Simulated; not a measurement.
# Pd2Si2Nd, PBE: a self-consistent calculation at fixed positions

Program: an electronic-structure code (development build), plane waves with its own PAW datasets. The cell is a known structure type with other elements put in, then strained and with its atoms displaced. It was generated, and needn't be a real material.

## Input

Lengths are in Å, energies in eV and positions fractional. Keys for the starting density, mixing and convergence are left out.

```yaml
crystal:
  lattice:
    - [0.022906, 4.163253, 0.076645]
    - [4.042187, 0.022906, -0.033331]
    - [2.0737, 1.998446, -5.14161]
  atoms:
    - { symbol: Pd, position: [0.758016, 0.234591, 0.476461] }
    - { symbol: Pd, position: [0.246358, 0.741969, 0.511738] }
    - { symbol: Si, position: [0.364731, 0.387185, 0.259888] }
    - { symbol: Si, position: [0.636425, 0.600169, 0.751551] }
    - { symbol: Nd, position: [0.016515, 0.998618, 0.998504] }
kpoints:
  mp_grid: { grid: [5, 5, 4], shift: [0.0, 0.0, 0.5] }
magnetization:
  spin_polarized: false
scf:
  occupations: { method: fermi_dirac }
  lower_state_search: "off"
hamiltonian:
  pseudopotentials: { kind: paw }
  xc: pbe
basis:
  ecutwfc: 420
```

## Result

- Free energy: -22550.9266 eV per cell, -4510.1853 eV per atom (its zero depends on the PAW datasets)
- Energy extrapolated to zero smearing: -22550.6117 eV per cell
- Valence electrons: 58
- k-points at the start of the run: 50
- Spin: not polarised

Electrons near each atom are the smooth valence density's integral over a sphere (radii in Å: Pd 1.40, Si 1.40, Nd 1.40). The spheres may overlap, only waves up to 11 Å⁻¹ are summed, and the values aren't ionic charges.

| Atom | Electrons |
|---|---|
| Pd 1 | 17.64 |
| Pd 2 | 17.64 |
| Si 3 | 3.77 |
| Si 4 | 3.62 |
| Nd 5 | 11.52 |

Long-wave Fourier components of the smooth valence density, as its integral over the cell times exp(-iG·r), in electrons:

| h k l | d, Å | Re | Im |
|---|---|---|---|
| 0 0 1 | 5.160 | -20.2 | -1.03 |
| 1 0 0 | 3.909 | 7.08 | -0.91 |
| 1 0 1 | 3.811 | 7.72 | -0.66 |
| 0 1 1 | 3.785 | 2.61 | -0.26 |
| 0 1 0 | 3.742 | 6.12 | 0.00 |
| 1 1 1 | 2.916 | -14.4 | -2.75 |
| 1 -1 0 | 2.882 | -14.5 | 1.20 |
| 1 0 -1 | 2.701 | 3.64 | -0.44 |
| 0 1 2 | 2.641 | 11.6 | 0.86 |
| 1 0 2 | 2.605 | 2.39 | -0.75 |
| 0 1 -1 | 2.599 | 7.90 | 0.12 |
| 0 0 2 | 2.580 | 23.7 | 1.68 |
| 1 -1 -1 | 2.557 | 24.5 | -3.09 |
| 1 1 0 | 2.554 | 25.2 | 0.74 |

This state isn't known to be the ground state.
